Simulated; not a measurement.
# CuHg3, a composed functional: a self-consistent calculation at fixed positions

Program: an electronic-structure code (development build), plane waves with its own PAW datasets. The cell is a known structure type with other elements put in, at an estimated volume. It was generated, and needn't be a real material.

## Input

Lengths are in Å, energies in eV and positions fractional. Keys for the starting density, mixing and convergence are left out.

```yaml
crystal:
  lattice:
    - [4.359919, 0.0, 0.0]
    - [0.0, 4.359919, 0.0]
    - [0.0, 0.0, 4.359919]
  atoms:
    - { symbol: Cu, position: [0.0, 0.0, 0.0] }
    - { symbol: Hg, position: [0.0, 0.5, 0.5] }
    - { symbol: Hg, position: [0.5, 0.0, 0.5] }
    - { symbol: Hg, position: [0.5, 0.5, 0.0] }
kpoints:
  mp_grid: { grid: [4, 4, 4], shift: [0.5, 0.5, 0.5] }
magnetization:
  spin_polarized: false
scf:
  occupations: { method: fermi_dirac, width: 0.0759 }
  lower_state_search: "off"
hamiltonian:
  pseudopotentials: { kind: paw }
  xc: { exchange: { rpw86: 0.46, pbe: 0.54 }, correlation: pbe }
basis:
  ecutwfc: 420
```

## Result

- Free energy: -48189.4112 eV per cell, -12047.3528 eV per atom (its zero depends on the PAW datasets)
- Energy extrapolated to zero smearing: -48189.3922 eV per cell
- Valence electrons: 79
- k-points at the start of the run: 4
- Spin: not polarised

Electrons near each atom are the smooth valence density's integral over a sphere (radii in Å: Cu 1.40, Hg 1.40). The spheres may overlap, only waves up to 11 Å⁻¹ are summed, and the values aren't ionic charges.

| Atom | Electrons |
|---|---|
| Cu 1 | 18.13 |
| Hg 2 | 18.56 |
| Hg 3 | 18.56 |
| Hg 4 | 18.56 |

Long-wave Fourier components of the smooth valence density, as its integral over the cell times exp(-iG·r), in electrons:

| h k l | d, Å | Re | Im |
|---|---|---|---|
| 0 0 1 | 4.360 | 0.80 | 0.00 |
| 0 1 0 | 4.360 | 0.80 | 0.00 |
| 1 0 0 | 4.360 | 0.80 | 0.00 |
| 0 1 1 | 3.083 | 1.95 | 0.00 |
| 0 1 -1 | 3.083 | 1.95 | 0.00 |
| 1 0 1 | 3.083 | 1.95 | 0.00 |
| 1 0 -1 | 3.083 | 1.95 | 0.00 |
| 1 1 0 | 3.083 | 1.95 | 0.00 |
| 1 -1 0 | 3.083 | 1.95 | 0.00 |
| 1 1 1 | 2.517 | 44.9 | 0.00 |
| 1 1 -1 | 2.517 | 44.9 | 0.00 |
| 1 -1 1 | 2.517 | 44.9 | 0.00 |
| 1 -1 -1 | 2.517 | 44.9 | 0.00 |
| 0 0 2 | 2.180 | 38.6 | 0.00 |

This state isn't known to be the ground state.
